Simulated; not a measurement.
# Ce2Ru4, PBE: a self-consistent calculation at fixed positions

Program: an electronic-structure code (development build), plane waves with its own PAW datasets. The cell matches entry 1541239 of the Crystallography Open Database, at 0.985 times its volume per atom.

## Input

Lengths are in Å, energies in eV and positions fractional. Keys for the starting density, mixing and convergence are left out.

```yaml
crystal:
  lattice:
    - [0.0, 3.781478, 3.781478]
    - [3.781478, 0.0, 3.781478]
    - [3.781478, 3.781478, 0.0]
  atoms:
    - { symbol: Ce, position: [0.0, 0.0, 0.0] }
    - { symbol: Ce, position: [0.25, 0.25, 0.25] }
    - { symbol: Ru, position: [0.625, 0.625, 0.625] }
    - { symbol: Ru, position: [0.125, 0.625, 0.625] }
    - { symbol: Ru, position: [0.625, 0.625, 0.125] }
    - { symbol: Ru, position: [0.625, 0.125, 0.625] }
kpoints:
  mp_grid: { grid: [4, 4, 4], shift: [0.0, 0.0, 0.0] }
magnetization:
  spin_polarized: false
scf:
  occupations: { method: fermi_dirac }
  lower_state_search: "off"
hamiltonian:
  pseudopotentials: { kind: paw }
  xc: pbe
basis:
  ecutwfc: 420
```

## Result

- Free energy: -36667.5798 eV per cell, -6111.2633 eV per atom (its zero depends on the PAW datasets)
- Energy extrapolated to zero smearing: -36667.4239 eV per cell
- Valence electrons: 88
- k-points at the start of the run: 8
- Spin: not polarised

Electrons near each atom are the smooth valence density's integral over a sphere (radii in Å: Ce 1.40, Ru 1.40). The spheres may overlap, only waves up to 11 Å⁻¹ are summed, and the values aren't ionic charges.

| Atom | Electrons |
|---|---|
| Ce 1 | 9.50 |
| Ce 2 | 9.50 |
| Ru 3 | 15.27 |
| Ru 4 | 15.27 |
| Ru 5 | 15.27 |
| Ru 6 | 15.27 |

Long-wave Fourier components of the smooth valence density, as its integral over the cell times exp(-iG·r), in electrons:

| h k l | d, Å | Re | Im |
|---|---|---|---|
| 0 0 1 | 4.367 | -10.2 | 10.2 |
| 0 1 0 | 4.367 | -10.2 | 10.2 |
| 1 0 0 | 4.367 | -10.2 | 10.2 |
| 1 1 1 | 4.367 | -10.2 | -10.2 |
| 0 1 -1 | 2.674 | 7.15 | 0.00 |
| 1 0 -1 | 2.674 | 7.15 | 0.00 |
| 1 1 2 | 2.674 | 7.15 | 0.00 |
| 1 2 1 | 2.674 | 7.15 | 0.00 |
| 1 -1 0 | 2.674 | 7.15 | 0.00 |
| 2 1 1 | 2.674 | 7.15 | 0.00 |
| 0 1 2 | 2.280 | 12.4 | 12.4 |
| 0 2 1 | 2.280 | 12.4 | 12.4 |
| 1 0 2 | 2.280 | 12.4 | 12.4 |
| 1 1 -1 | 2.280 | 12.4 | -12.4 |

This state isn't known to be the ground state.
